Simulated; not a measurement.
# Ti2Li, a composed functional: a self-consistent calculation at fixed positions

Program: an electronic-structure code (development build), plane waves with its own PAW datasets. The cell is a known structure type with other elements put in, then strained and with its atoms displaced. It was generated, and needn't be a real material.

## Input

Lengths are in Å, energies in eV and positions fractional. Keys for the starting density, mixing and convergence are left out.

```yaml
crystal:
  lattice:
    - [0.015219, 2.658285, 0.042315]
    - [2.607849, 0.015219, 0.084285]
    - [1.114135, 1.237646, -6.044805]
  atoms:
    - { symbol: Ti, position: [0.340349, 0.317866, 0.333235] }
    - { symbol: Ti, position: [0.72836, 0.686845, 0.649879] }
    - { symbol: Li, position: [0.987642, 0.993329, 0.98845] }
kpoints:
  mp_grid: { grid: [7, 7, 3], shift: [0.5, 0.0, 0.5] }
magnetization:
  spin_polarized: false
scf:
  occupations: { method: fermi_dirac }
  lower_state_search: "off"
hamiltonian:
  pseudopotentials: { kind: paw }
  xc: { exchange: b88, correlation: lyp }
basis:
  ecutwfc: 420
```

## Result

- Free energy: -5215.7666 eV per cell, -1738.5889 eV per atom (its zero depends on the PAW datasets)
- Energy extrapolated to zero smearing: -5215.7133 eV per cell
- Valence electrons: 27
- k-points at the start of the run: 74
- Spin: not polarised

Electrons near each atom are the smooth valence density's integral over a sphere (radii in Å: Ti 1.40, Li 1.40). The spheres may overlap, only waves up to 11 Å⁻¹ are summed, and the values aren't ionic charges.

| Atom | Electrons |
|---|---|
| Ti 1 | 11.28 |
| Ti 2 | 11.30 |
| Li 3 | 3.09 |

Long-wave Fourier components of the smooth valence density, as its integral over the cell times exp(-iG·r), in electrons:

| h k l | d, Å | Re | Im |
|---|---|---|---|
| 0 0 1 | 6.096 | -8.85 | -0.42 |
| 0 0 2 | 3.048 | -3.98 | -0.35 |
| 1 0 0 | 2.613 | -2.61 | 1.08 |
| 0 1 0 | 2.580 | -3.39 | 0.15 |
| 1 0 1 | 2.579 | -5.85 | 1.48 |
| 0 1 1 | 2.514 | -5.14 | -0.07 |
| 0 1 -1 | 2.259 | 12.6 | -0.80 |
| 1 0 -1 | 2.257 | 12.1 | -2.89 |
| 1 0 2 | 2.192 | 12.3 | -0.85 |
| 0 1 2 | 2.131 | 11.9 | 1.24 |
| 0 0 3 | 2.032 | 11.1 | 1.87 |
| 1 1 1 | 1.869 | 9.94 | -1.25 |
| 1 -1 0 | 1.851 | 10.0 | -1.69 |
| 0 1 -2 | 1.840 | -4.41 | 0.56 |

This state isn't known to be the ground state.
